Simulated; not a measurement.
# Ba2Re2In8, a composed functional: a self-consistent calculation at fixed positions

Program: an electronic-structure code (development build), plane waves with its own PAW datasets. The cell is a known structure type with other elements put in, at an estimated volume. It was generated, and needn't be a real material.

## Input

Lengths are in Å, energies in eV and positions fractional. Keys for the starting density, mixing and convergence are left out.

```yaml
crystal:
  lattice:
    - [8.614669, 0.0, 0.0]
    - [0.0, 4.381898, 0.0]
    - [0.0, 0.0, 7.881395]
  atoms:
    - { symbol: Ba, position: [0.25, 0.0, 0.60801] }
    - { symbol: Ba, position: [0.75, 0.0, 0.39199] }
    - { symbol: Re, position: [0.25, 0.0, 0.18371] }
    - { symbol: Re, position: [0.75, 0.0, 0.81629] }
    - { symbol: In, position: [0.06853, 0.5, 0.2991] }
    - { symbol: In, position: [0.43147, 0.5, 0.2991] }
    - { symbol: In, position: [0.56853, 0.5, 0.7009] }
    - { symbol: In, position: [0.93147, 0.5, 0.7009] }
    - { symbol: In, position: [0.25, 0.5, 0.94534] }
    - { symbol: In, position: [0.75, 0.5, 0.05466] }
    - { symbol: In, position: [0.0, 0.0, 0.0] }
    - { symbol: In, position: [0.5, 0.0, 0.0] }
kpoints:
  mp_grid: { grid: [2, 4, 3], shift: [0.5, 0.5, 0.0] }
magnetization:
  spin_polarized: false
scf:
  occupations: { method: fermi_dirac }
  lower_state_search: "off"
hamiltonian:
  pseudopotentials: { kind: paw }
  xc: { exchange: r2scan, correlation: pbe }
basis:
  ecutwfc: 500
```

## Result

- Free energy: -78577.3639 eV per cell, -6548.1137 eV per atom (its zero depends on the PAW datasets)
- Energy extrapolated to zero smearing: -78577.1866 eV per cell
- Valence electrons: 154
- k-points at the start of the run: 4
- Spin: not polarised

Electrons near each atom are the smooth valence density's integral over a sphere (radii in Å: Ba 1.40, Re 1.40, In 1.40). The spheres may overlap, only waves up to 11 Å⁻¹ are summed, and the values aren't ionic charges.

| Atom | Electrons |
|---|---|
| Ba 1 | 7.42 |
| Ba 2 | 7.42 |
| Re 3 | 13.69 |
| Re 4 | 13.69 |
| In 5 | 11.51 |
| In 6 | 11.51 |
| In 7 | 11.51 |
| In 8 | 11.51 |
| In 9 | 11.54 |
| In 10 | 11.54 |
| In 11 | 11.70 |
| In 12 | 11.70 |

Long-wave Fourier components of the smooth valence density, as its integral over the cell times exp(-iG·r), in electrons:

| h k l | d, Å | Re | Im |
|---|---|---|---|
| 0 0 1 | 7.881 | 29.7 | 0.00 |
| 1 0 1 | 5.815 | -24.4 | 0.00 |
| 1 0 -1 | 5.815 | 24.4 | 0.00 |
| 0 1 0 | 4.382 | -5.18 | 0.00 |
| 2 0 0 | 4.307 | -8.28 | 0.00 |
| 0 0 2 | 3.941 | -9.63 | 0.00 |
| 0 1 1 | 3.830 | 12.9 | 0.00 |
| 0 1 -1 | 3.830 | 12.9 | 0.00 |
| 2 0 1 | 3.780 | -6.97 | 0.00 |
| 2 0 -1 | 3.780 | -6.97 | 0.00 |
| 1 0 2 | 3.584 | -3.77 | 0.00 |
| 1 0 -2 | 3.584 | 3.77 | 0.00 |
| 1 1 1 | 3.499 | -4.45 | 0.00 |
| 1 1 -1 | 3.499 | 4.45 | 0.00 |

This state isn't known to be the ground state.
